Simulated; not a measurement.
# Pd2S2O2, LDA: a self-consistent calculation at fixed positions

Program: an electronic-structure code (development build), plane waves with its own PAW datasets. The cell is a known structure type with other elements put in, at an estimated volume. It was generated, and needn't be a real material.

## Input

Lengths are in Å, energies in eV and positions fractional. Keys for the starting density, mixing and convergence are left out.

```yaml
crystal:
  lattice:
    - [3.6521012, 0.0, 0.0]
    - [0.0, 3.6521012, 0.0]
    - [0.0, 0.0, 6.37554745]
  atoms:
    - { symbol: Pd, position: [0.25, 0.25, 0.20055] }
    - { symbol: Pd, position: [0.75, 0.75, 0.79945] }
    - { symbol: S, position: [0.25, 0.25, 0.635] }
    - { symbol: S, position: [0.75, 0.75, 0.365] }
    - { symbol: O, position: [0.75, 0.25, 0.0] }
    - { symbol: O, position: [0.25, 0.75, 0.0] }
kpoints:
  mp_grid: { grid: [5, 5, 3], shift: [0.0, 0.0, 0.5] }
magnetization:
  spin_polarized: false
scf:
  occupations: { method: fermi_dirac }
hamiltonian:
  pseudopotentials: { kind: paw }
  xc: lda
basis:
  ecutwfc: 420
```

## Result

- Free energy: -16531.4517 eV per cell, -2755.2420 eV per atom (its zero depends on the PAW datasets)
- Energy extrapolated to zero smearing: -16531.3461 eV per cell
- Valence electrons: 60
- k-points at the start of the run: 12
- Spin: not polarised

Electrons near each atom are the smooth valence density's integral over a sphere (radii in Å: Pd 1.40, S 1.32, O 0.95). The spheres may overlap, only waves up to 11 Å⁻¹ are summed, and the values aren't ionic charges.

| Atom | Electrons |
|---|---|
| Pd 1 | 17.06 |
| Pd 2 | 17.06 |
| S 3 | 4.93 |
| S 4 | 4.93 |
| O 5 | 5.41 |
| O 6 | 5.41 |

Long-wave Fourier components of the smooth valence density, as its integral over the cell times exp(-iG·r), in electrons:

| h k l | d, Å | Re | Im |
|---|---|---|---|
| 0 0 1 | 6.375 | 14.5 | 0.00 |
| 0 0 2 | 3.188 | -11.3 | 0.00 |
| 0 1 1 | 3.169 | -18.8 | 0.00 |
| 0 1 -1 | 3.169 | 18.8 | 0.00 |
| 1 0 1 | 3.169 | -18.8 | 0.00 |
| 1 0 -1 | 3.169 | 18.8 | 0.00 |
| 1 1 0 | 2.582 | -16.1 | 0.00 |
| 1 -1 0 | 2.582 | 16.1 | 0.00 |
| 0 1 2 | 2.402 | -13.8 | 0.00 |
| 0 1 -2 | 2.402 | 13.8 | 0.00 |
| 1 0 2 | 2.402 | -13.8 | 0.00 |
| 1 0 -2 | 2.402 | 13.8 | 0.00 |
| 1 1 1 | 2.393 | 3.52 | 0.00 |
| 1 1 -1 | 2.393 | 3.52 | 0.00 |

This state isn't known to be the ground state.
